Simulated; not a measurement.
# Au8I4, a composed functional: a self-consistent calculation at fixed positions

Program: an electronic-structure code (development build), plane waves with its own PAW datasets. The cell is a known structure type with other elements put in, then strained and with its atoms displaced. It was generated, and needn't be a real material.

## Input

Lengths are in Å, energies in eV and positions fractional. Keys for the starting density, mixing and convergence are left out.

```yaml
crystal:
  lattice:
    - [6.994601, 0.004117, 0.016441]
    - [0.004292, 7.48271, 0.003051]
    - [-1.927623, 0.001643, 6.754339]
  atoms:
    - { symbol: Au, position: [0.680351, 0.125264, 0.985657] }
    - { symbol: Au, position: [0.330675, 0.61996, 0.512043] }
    - { symbol: Au, position: [0.3179, 0.853814, 0.004871] }
    - { symbol: Au, position: [0.692879, 0.354469, 0.501138] }
    - { symbol: Au, position: [0.477302, 0.14607, 0.241604] }
    - { symbol: Au, position: [0.537005, 0.639529, 0.255285] }
    - { symbol: Au, position: [0.536717, 0.861752, 0.764248] }
    - { symbol: Au, position: [0.454395, 0.349411, 0.737667] }
    - { symbol: I, position: [0.163747, 0.091791, 0.385895] }
    - { symbol: I, position: [0.804141, 0.597768, 0.107263] }
    - { symbol: I, position: [0.825532, 0.906044, 0.613432] }
    - { symbol: I, position: [0.174693, 0.409102, 0.887677] }
kpoints:
  mp_grid: { grid: [3, 3, 3], shift: [0.0, 0.0, 0.0] }
magnetization:
  spin_polarized: false
scf:
  occupations: { method: fermi_dirac }
  lower_state_search: "off"
hamiltonian:
  pseudopotentials: { kind: paw }
  xc:
    exchange: { pbe: { weight: 1.0, kappa: 0.974, mu: 0.1379 } }
    correlation: pbe
total_charge: 2
basis:
  ecutwfc: 420
```

## Result

- Free energy: -133905.0087 eV per cell, -11158.7507 eV per atom (its zero depends on the PAW datasets)
- Energy extrapolated to zero smearing: -133904.8784 eV per cell
- Valence electrons: 218
- k-points at the start of the run: 14
- Spin: not polarised

Electrons near each atom are the smooth valence density's integral over a sphere (radii in Å: Au 1.40, I 1.40). The spheres may overlap, only waves up to 11 Å⁻¹ are summed, and the values aren't ionic charges.

| Atom | Electrons |
|---|---|
| Au 1 | 17.72 |
| Au 2 | 17.70 |
| Au 3 | 17.67 |
| Au 4 | 17.65 |
| Au 5 | 17.76 |
| Au 6 | 17.93 |
| Au 7 | 17.86 |
| Au 8 | 17.86 |
| I 9 | 14.89 |
| I 10 | 15.03 |
| I 11 | 14.93 |
| I 12 | 14.96 |

Long-wave Fourier components of the smooth valence density, as its integral over the cell times exp(-iG·r), in electrons:

| h k l | d, Å | Re | Im |
|---|---|---|---|
| 0 1 0 | 7.483 | 0.22 | -0.94 |
| 0 0 1 | 6.759 | 0.98 | 2.65 |
| 1 0 0 | 6.731 | -68.6 | 2.84 |
| 1 0 -1 | 5.590 | -4.17 | -0.47 |
| 0 1 1 | 5.018 | 10.1 | 5.14 |
| 0 1 -1 | 5.014 | 8.41 | 3.91 |
| 1 1 0 | 5.007 | 5.96 | 2.38 |
| 1 -1 0 | 5.001 | -2.57 | 4.88 |
| 1 1 -1 | 4.479 | 2.06 | 1.82 |
| 1 -1 -1 | 4.478 | 0.76 | 2.90 |
| 1 0 1 | 4.228 | -0.48 | -0.09 |
| 0 2 0 | 3.741 | -0.75 | -1.38 |
| 1 1 1 | 3.683 | -63.2 | -3.64 |
| 1 -1 1 | 3.679 | -60.4 | -1.73 |

This state isn't known to be the ground state.
